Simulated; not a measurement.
# H8Li2B2, a composed functional: a self-consistent calculation at fixed positions

Program: an electronic-structure code (development build), plane waves with its own PAW datasets. The cell matches entry 1528472 of the Crystallography Open Database, at 0.974 times its volume per atom.

## Input

Lengths are in Å, energies in eV and positions fractional. Keys for the starting density, mixing and convergence are left out.

```yaml
crystal:
  lattice:
    - [-6.39364201, 0.0, 0.0]
    - [0.0, -2.63055929, 2.62307456]
    - [0.0, 2.63055929, 2.62307456]
  atoms:
    - { symbol: H, position: [0.75, 0.19602, 0.7549] }
    - { symbol: H, position: [0.25, 0.7549, 0.19602] }
    - { symbol: Li, position: [0.0, 0.0, 0.0] }
    - { symbol: Li, position: [0.5, 0.0, 0.0] }
    - { symbol: B, position: [0.75, 0.016, 0.48496] }
    - { symbol: B, position: [0.25, 0.48496, 0.016] }
    - { symbol: H, position: [0.90376, 0.82263, 0.47225] }
    - { symbol: H, position: [0.09624, 0.47225, 0.82263] }
    - { symbol: H, position: [0.59624, 0.82263, 0.47225] }
    - { symbol: H, position: [0.40376, 0.47225, 0.82263] }
    - { symbol: H, position: [0.75, 0.2399, 0.25086] }
    - { symbol: H, position: [0.25, 0.25086, 0.2399] }
kpoints:
  mp_grid: { grid: [3, 5, 5], shift: [0.5, 0.0, 0.0] }
magnetization:
  spin_polarized: false
scf:
  occupations: { method: methfessel_paxton, width: 0.0271 }
  lower_state_search: "off"
hamiltonian:
  pseudopotentials: { kind: paw }
  xc: { exchange: pbe, correlation: lyp }
basis:
  ecutwfc: 420
```

## Result

- Free energy: -851.8150 eV per cell, -70.9846 eV per atom (its zero depends on the PAW datasets)
- Energy extrapolated to zero smearing: -851.8150 eV per cell
- Valence electrons: 20
- k-points at the start of the run: 18
- Spin: not polarised

Electrons near each atom are the smooth valence density's integral over a sphere (radii in Å: H 0.66, Li 1.40, B 1.15). The spheres may overlap, only waves up to 11 Å⁻¹ are summed, and the values aren't ionic charges.

| Atom | Electrons |
|---|---|
| H 1 | 0.81 |
| H 2 | 0.81 |
| Li 3 | 2.84 |
| Li 4 | 2.84 |
| B 5 | 3.70 |
| B 6 | 3.70 |
| H 7 | 0.80 |
| H 8 | 0.80 |
| H 9 | 0.80 |
| H 10 | 0.80 |
| H 11 | 0.81 |
| H 12 | 0.81 |

Long-wave Fourier components of the smooth valence density, as its integral over the cell times exp(-iG·r), in electrons:

| h k l | d, Å | Re | Im |
|---|---|---|---|
| 0 0 1 | 3.715 | 3.55 | -0.81 |
| 0 1 0 | 3.715 | 3.55 | -0.81 |
| 1 0 1 | 3.212 | -0.57 | -4.79 |
| 1 0 -1 | 3.212 | 0.57 | -4.79 |
| 1 1 0 | 3.212 | 0.57 | 4.79 |
| 1 -1 0 | 3.212 | -0.57 | 4.79 |
| 2 0 0 | 3.197 | -1.36 | 0.00 |
| 0 1 -1 | 2.631 | -0.25 | 0.00 |
| 0 1 1 | 2.623 | 0.39 | -2.19 |
| 1 1 -1 | 2.433 | 1.09 | 0.00 |
| 1 -1 1 | 2.433 | -1.09 | 0.00 |
| 2 0 1 | 2.423 | 2.87 | 1.66 |
| 2 0 -1 | 2.423 | 2.87 | -1.66 |
| 2 1 0 | 2.423 | 2.87 | 1.66 |

This state isn't known to be the ground state.
